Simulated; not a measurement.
# SnTaHg3, r2SCAN: a self-consistent calculation at fixed positions

Program: an electronic-structure code (development build), plane waves with its own PAW datasets. The cell is a known structure type with other elements put in, at an estimated volume. It was generated, and needn't be a real material.

## Input

Lengths are in Å, energies in eV and positions fractional. Keys for the starting density, mixing and convergence are left out.

```yaml
crystal:
  lattice:
    - [4.759202, 0.0, 0.0]
    - [0.0, 4.759202, 0.0]
    - [0.0, 0.0, 4.759202]
  atoms:
    - { symbol: Sn, position: [0.0, 0.0, 0.0] }
    - { symbol: Ta, position: [0.5, 0.5, 0.5] }
    - { symbol: Hg, position: [0.0, 0.5, 0.5] }
    - { symbol: Hg, position: [0.5, 0.0, 0.5] }
    - { symbol: Hg, position: [0.5, 0.5, 0.0] }
kpoints:
  mp_grid: { grid: [4, 4, 4], shift: [0.5, 0.5, 0.5] }
magnetization:
  spin_polarized: false
scf:
  occupations: { method: fermi_dirac }
  lower_state_search: "off"
hamiltonian:
  pseudopotentials: { kind: paw }
  xc: r2scan
basis:
  ecutwfc: 500
```

## Result

- Free energy: -57457.9040 eV per cell, -11491.5808 eV per atom (its zero depends on the PAW datasets)
- Energy extrapolated to zero smearing: -57457.8458 eV per cell
- Valence electrons: 87
- k-points at the start of the run: 4
- Spin: not polarised

Electrons near each atom are the smooth valence density's integral over a sphere (radii in Å: Sn 1.40, Ta 1.40, Hg 1.40). The spheres may overlap, only waves up to 11 Å⁻¹ are summed, and the values aren't ionic charges.

| Atom | Electrons |
|---|---|
| Sn 1 | 12.02 |
| Ta 2 | 12.34 |
| Hg 3 | 19.08 |
| Hg 4 | 19.08 |
| Hg 5 | 19.08 |

Long-wave Fourier components of the smooth valence density, as its integral over the cell times exp(-iG·r), in electrons:

| h k l | d, Å | Re | Im |
|---|---|---|---|
| 0 0 1 | 4.759 | -15.2 | 0.00 |
| 0 1 0 | 4.759 | -15.2 | 0.00 |
| 1 0 0 | 4.759 | -15.2 | 0.00 |
| 0 1 1 | 3.365 | 2.72 | 0.00 |
| 0 1 -1 | 3.365 | 2.72 | 0.00 |
| 1 0 1 | 3.365 | 2.72 | 0.00 |
| 1 0 -1 | 3.365 | 2.72 | 0.00 |
| 1 1 0 | 3.365 | 2.72 | 0.00 |
| 1 -1 0 | 3.365 | 2.72 | 0.00 |
| 1 1 1 | 2.748 | 36.1 | 0.00 |
| 1 1 -1 | 2.748 | 36.1 | 0.00 |
| 1 -1 1 | 2.748 | 36.1 | 0.00 |
| 1 -1 -1 | 2.748 | 36.1 | 0.00 |
| 0 0 2 | 2.380 | 40.8 | 0.00 |

This state isn't known to be the ground state.
